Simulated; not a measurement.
# N2Fe2Cr2, HSE06: a self-consistent calculation at fixed positions

Program: an electronic-structure code (development build), plane waves with its own PAW datasets. The cell is a known structure type with other elements put in, at an estimated volume. It was generated, and needn't be a real material.

## Input

Lengths are in Å, energies in eV and positions fractional. Keys for the starting density, mixing and convergence are left out.

```yaml
crystal:
  lattice:
    - [2.88981692, 0.0, 0.0]
    - [0.0, 2.88981692, 0.0]
    - [0.0, 0.0, 7.03280661]
  atoms:
    - { symbol: "N", position: [0.0, 0.5, 0.35] }
    - { symbol: "N", position: [0.5, 0.0, 0.65] }
    - { symbol: Fe, position: [0.0, 0.5, 0.669], spin: 4.0 }
    - { symbol: Fe, position: [0.5, 0.0, 0.331], spin: -4.0 }
    - { symbol: Cr, position: [0.0, 0.5, 0.088], spin: 3.0 }
    - { symbol: Cr, position: [0.5, 0.0, 0.912], spin: -3.0 }
kpoints:
  mp_grid: { grid: [6, 6, 3], shift: [0, 0, 0] }
magnetization:
  spin_polarized: true
scf:
  occupations: { method: gaussian, width: 0.0181 }
hamiltonian:
  pseudopotentials: { kind: paw }
  xc: hse06
basis:
  ecutwfc: 420
```

## Result

- Free energy: -16478.7302 eV per cell, -2746.4550 eV per atom (its zero depends on the PAW datasets)
- Energy extrapolated to zero smearing: -16478.7302 eV per cell
- Valence electrons: 70
- k-points at the start of the run: 20
- Spin: collinear
- Total spin moment of the cell: about -0.1 μB

Electrons near each atom are the smooth valence density's integral over a sphere (radii in Å: N 1.02, Fe 1.40, Cr 1.40). The spheres may overlap, only waves up to 11 Å⁻¹ are summed, and the values aren't ionic charges. The spin moments are the program's own, from other spheres that don't overlap.

| Atom | Electrons | Spin moment, μB |
|---|---|---|
| N 1 | 5.13 | -0.19 |
| N 2 | 5.13 | 0.18 |
| Fe 3 | 15.97 | 3.59 |
| Fe 4 | 15.97 | -3.61 |
| Cr 5 | 14.31 | 1.88 |
| Cr 6 | 14.31 | -1.89 |

Long-wave Fourier components of the smooth valence density, as its integral over the cell times exp(-iG·r), in electrons:

| h k l | d, Å | Re | Im |
|---|---|---|---|
| 0 0 1 | 7.033 | 2.00 | 0.00 |
| 0 0 2 | 3.516 | -5.86 | -0.01 |
| 0 1 1 | 2.673 | 0.00 | -4.32 |
| 0 1 -1 | 2.673 | 0.00 | 4.32 |
| 1 0 1 | 2.673 | 0.00 | 4.32 |
| 1 0 -1 | 2.673 | 0.00 | -4.32 |
| 0 0 3 | 2.344 | 22.9 | 0.00 |
| 0 1 2 | 2.233 | 0.00 | 24.0 |
| 0 1 -2 | 2.233 | 0.00 | -24.0 |
| 1 0 2 | 2.233 | 0.00 | -24.0 |
| 1 0 -2 | 2.233 | 0.00 | 24.0 |
| 1 1 0 | 2.043 | -34.9 | 0.00 |
| 1 -1 0 | 2.043 | -34.9 | 0.00 |
| 1 1 1 | 1.962 | -0.61 | 0.01 |

This state isn't known to be the ground state. A hybrid can settle in a wrong state on a partly filled d or f shell, so these values are doubtful.
